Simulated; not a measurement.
# TiCs2Cl6, a composed functional +U: a self-consistent calculation at fixed positions

Program: an electronic-structure code (development build), plane waves with its own PAW datasets. The cell matches entry 1010194 of the Crystallography Open Database, at 0.980 times its volume per atom.

## Input

Lengths are in Å, energies in eV and positions fractional. Keys for the starting density, mixing and convergence are left out.

```yaml
crystal:
  lattice:
    - [0.0, 5.075745, 5.075745]
    - [5.075745, 0.0, 5.075745]
    - [5.075745, 5.075745, 0.0]
  atoms:
    - { symbol: Ti, position: [0.0, 0.0, 0.0] }
    - { symbol: Cs, position: [0.25, 0.25, 0.25] }
    - { symbol: Cs, position: [0.75, 0.75, 0.75] }
    - { symbol: Cl, position: [0.77, 0.23, 0.23] }
    - { symbol: Cl, position: [0.23, 0.77, 0.23] }
    - { symbol: Cl, position: [0.23, 0.77, 0.77] }
    - { symbol: Cl, position: [0.77, 0.23, 0.77] }
    - { symbol: Cl, position: [0.23, 0.23, 0.77] }
    - { symbol: Cl, position: [0.77, 0.77, 0.23] }
kpoints:
  mp_grid: { grid: [3, 3, 3], shift: [0.0, 0.0, 0.0] }
magnetization:
  spin_polarized: false
scf:
  occupations: { method: fermi_dirac }
  lower_state_search: "off"
hamiltonian:
  pseudopotentials: { kind: paw }
  xc: { exchange: { rpbe: 0.87, pbe: 0.13 }, correlation: pbesol }
  hubbard:
    projectors: all-electron-ortho-atomic
    sites: [{ species: Ti, l: d, u_eff: 3.84 }]
basis:
  ecutwfc: 420
```

## Result

- Free energy: -20413.7537 eV per cell, -2268.1949 eV per atom (its zero depends on the PAW datasets)
- Energy extrapolated to zero smearing: -20413.7537 eV per cell
- Valence electrons: 72
- k-points at the start of the run: 4
- Spin: not polarised

Electrons near each atom are the smooth valence density's integral over a sphere (radii in Å: Ti 1.40, Cs 1.40, Cl 1.28). The spheres may overlap, only waves up to 11 Å⁻¹ are summed, and the values aren't ionic charges.

| Atom | Electrons |
|---|---|
| Ti 1 | 11.03 |
| Cs 2 | 6.71 |
| Cs 3 | 6.71 |
| Cl 4 | 6.27 |
| Cl 5 | 6.27 |
| Cl 6 | 6.27 |
| Cl 7 | 6.27 |
| Cl 8 | 6.27 |
| Cl 9 | 6.27 |

Eigenvalues of the Hubbard occupation matrices (for one spin):

- Ti 1 3d: 0.14 0.14 0.14 0.37 0.37

Long-wave Fourier components of the smooth valence density, as its integral over the cell times exp(-iG·r), in electrons:

| h k l | d, Å | Re | Im |
|---|---|---|---|
| 0 0 1 | 5.861 | 14.5 | 0.00 |
| 0 1 0 | 5.861 | 14.5 | 0.00 |
| 1 0 0 | 5.861 | 14.5 | 0.00 |
| 1 1 1 | 5.861 | 14.5 | 0.00 |
| 0 1 1 | 5.076 | 9.26 | 0.00 |
| 1 0 1 | 5.076 | 9.26 | 0.00 |
| 1 1 0 | 5.076 | 9.26 | 0.00 |
| 0 1 -1 | 3.589 | 7.93 | 0.00 |
| 1 0 -1 | 3.589 | 7.93 | 0.00 |
| 1 1 2 | 3.589 | 7.93 | 0.00 |
| 1 -1 0 | 3.589 | 7.93 | 0.00 |
| 1 2 1 | 3.589 | 7.93 | 0.00 |
| 2 1 1 | 3.589 | 7.93 | 0.00 |
| 0 1 2 | 3.061 | 6.29 | 0.00 |

This state isn't known to be the ground state.
